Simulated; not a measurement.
# O2Sb4Ba3Mn4, r2SCAN: a self-consistent calculation at fixed positions

Program: an electronic-structure code (development build), plane waves with its own PAW datasets. The cell is a crystal's, with a point defect. It was generated, and needn't be a real material.

## Input

Lengths are in Å, energies in eV and positions fractional. Keys for the starting density, mixing and convergence are left out.

```yaml
crystal:
  lattice:
    - [4.661075, 0.038658, -0.005736]
    - [-2.297059, 4.019805, 0.124482]
    - [-0.024403, 0.597491, 20.079117]
  atoms:
    - { symbol: O, position: [0.300588, 0.601541, 0.744329] }
    - { symbol: O, position: [0.671591, 0.364059, 0.245921] }
    - { symbol: Sb, position: [0.30372, 0.601005, 0.389395] }
    - { symbol: Sb, position: [0.729087, 0.270677, 0.901609] }
    - { symbol: Sb, position: [0.339638, 0.652885, 0.132063] }
    - { symbol: Sb, position: [0.61313, 0.304083, 0.608049] }
    - { symbol: Ba, position: [0.027769, 0.024137, 0.246479] }
    - { symbol: Ba, position: [0.99149, 0.003581, 0.752075] }
    - { symbol: Ba, position: [0.994439, 0.954859, 0.002412] }
    - { symbol: Mn, position: [0.354159, 0.695836, 0.659881] }
    - { symbol: Mn, position: [0.671226, 0.277293, 0.154368] }
    - { symbol: Mn, position: [0.336264, 0.68827, 0.841452] }
    - { symbol: Mn, position: [0.679439, 0.390756, 0.35516] }
kpoints:
  mp_grid: { grid: [5, 5, 1], shift: [0.0, 0.0, 0.0] }
magnetization:
  spin_polarized: false
scf:
  occupations: { method: fermi_dirac }
  lower_state_search: "off"
hamiltonian:
  pseudopotentials: { kind: paw }
  xc: r2scan
total_charge: -1
basis:
  ecutwfc: 500
```

## Result

- Free energy: -60630.7614 eV per cell, -4663.9047 eV per atom (its zero depends on the PAW datasets)
- Energy extrapolated to zero smearing: -60630.4135 eV per cell
- Valence electrons: 163
- k-points at the start of the run: 13
- Spin: not polarised

Electrons near each atom are the smooth valence density's integral over a sphere (radii in Å: O 0.95, Sb 1.40, Ba 1.40, Mn 1.40). The spheres may overlap, only waves up to 11 Å⁻¹ are summed, and the values aren't ionic charges.

| Atom | Electrons |
|---|---|
| O 1 | 5.79 |
| O 2 | 5.65 |
| Sb 3 | 13.14 |
| Sb 4 | 13.22 |
| Sb 5 | 13.25 |
| Sb 6 | 13.04 |
| Ba 7 | 7.45 |
| Ba 8 | 7.46 |
| Ba 9 | 7.40 |
| Mn 10 | 14.94 |
| Mn 11 | 14.59 |
| Mn 12 | 14.32 |
| Mn 13 | 14.23 |

Long-wave Fourier components of the smooth valence density, as its integral over the cell times exp(-iG·r), in electrons:

| h k l | d, Å | Re | Im |
|---|---|---|---|
| 0 0 1 | 20.052 | 8.50 | -1.66 |
| 0 0 2 | 10.026 | -32.4 | -1.16 |
| 0 0 3 | 6.684 | 4.40 | -0.08 |
| 0 0 4 | 5.013 | -51.8 | 13.0 |
| 1 0 0 | 4.065 | -32.0 | -0.71 |
| 0 1 0 | 4.033 | -32.0 | -2.99 |
| 0 0 5 | 4.010 | 12.8 | 10.8 |
| 1 -1 0 | 4.007 | -35.9 | 7.17 |
| 1 0 1 | 4.005 | 27.8 | 3.11 |
| 0 1 1 | 4.001 | -5.20 | 7.62 |
| 1 0 -1 | 3.963 | -8.19 | 5.40 |
| 1 -1 -1 | 3.954 | 15.1 | 10.4 |
| 0 1 -1 | 3.909 | 32.0 | -8.80 |
| 1 -1 1 | 3.905 | -24.7 | 0.81 |

This state isn't known to be the ground state.
